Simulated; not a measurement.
# TiS2, PBE: a self-consistent calculation at fixed positions

Program: an electronic-structure code (development build), plane waves with its own PAW datasets. The cell is a known structure type with other elements put in, then strained and with its atoms displaced. It was generated, and needn't be a real material.

## Input

Lengths are in Å, energies in eV and positions fractional. Keys for the starting density, mixing and convergence are left out.

```yaml
crystal:
  lattice:
    - [3.326648, -0.008215, 0.019924]
    - [-1.629351, 0.951456, 6.069006]
    - [1.670439, -2.772341, -0.001719]
  atoms:
    - { symbol: Ti, position: [0.434498, 0.998429, 0.30299], spin: 1.0 }
    - { symbol: S, position: [0.614729, 0.712454, 0.579566] }
    - { symbol: S, position: [0.741988, 0.298345, 0.67017] }
kpoints:
  mp_grid: { grid: [6, 3, 7], shift: [0.5, 0.5, 0.5] }
magnetization:
  spin_polarized: true
scf:
  occupations: { method: cold, width: 0.0449 }
hamiltonian:
  pseudopotentials: { kind: paw }
  xc: pbe
basis:
  ecutwfc: 420
```

## Result

- Free energy: -4306.1203 eV per cell, -1435.3734 eV per atom (its zero depends on the PAW datasets)
- Energy extrapolated to zero smearing: -4306.1202 eV per cell
- Valence electrons: 24
- k-points at the start of the run: 63
- Spin: collinear
- Total spin moment of the cell: about 0.1 μB

Electrons near each atom are the smooth valence density's integral over a sphere (radii in Å: Ti 1.40, S 1.32). The spheres may overlap, only waves up to 11 Å⁻¹ are summed, and the values aren't ionic charges. The spin moments are the program's own, from other spheres that don't overlap.

| Atom | Electrons | Spin moment, μB |
|---|---|---|
| Ti 1 | 10.91 | 0.06 |
| S 2 | 5.23 | 0.00 |
| S 3 | 5.22 | 0.00 |

Long-wave Fourier components of the smooth valence density, as its integral over the cell times exp(-iG·r), in electrons:

| h k l | d, Å | Re | Im |
|---|---|---|---|
| 0 1 0 | 6.075 | 7.68 | 0.20 |
| 0 2 0 | 3.037 | 2.59 | 0.46 |
| 1 -1 1 | 2.821 | -1.03 | 5.06 |
| 1 0 0 | 2.817 | -8.27 | 1.14 |
| 0 0 1 | 2.733 | -5.18 | -3.38 |
| 1 0 1 | 2.732 | -1.60 | 3.44 |
| 1 -1 0 | 2.704 | -6.50 | -2.04 |
| 0 1 -1 | 2.655 | -2.32 | 6.11 |
| 1 1 0 | 2.429 | -4.76 | -4.20 |
| 1 -2 1 | 2.414 | 0.48 | 9.04 |
| 0 1 1 | 2.357 | -0.89 | -6.53 |
| 1 1 1 | 2.256 | 0.19 | 7.26 |
| 1 -2 0 | 2.227 | -3.86 | -4.23 |
| 0 2 -1 | 2.213 | -0.10 | 6.68 |

This state isn't known to be the ground state.
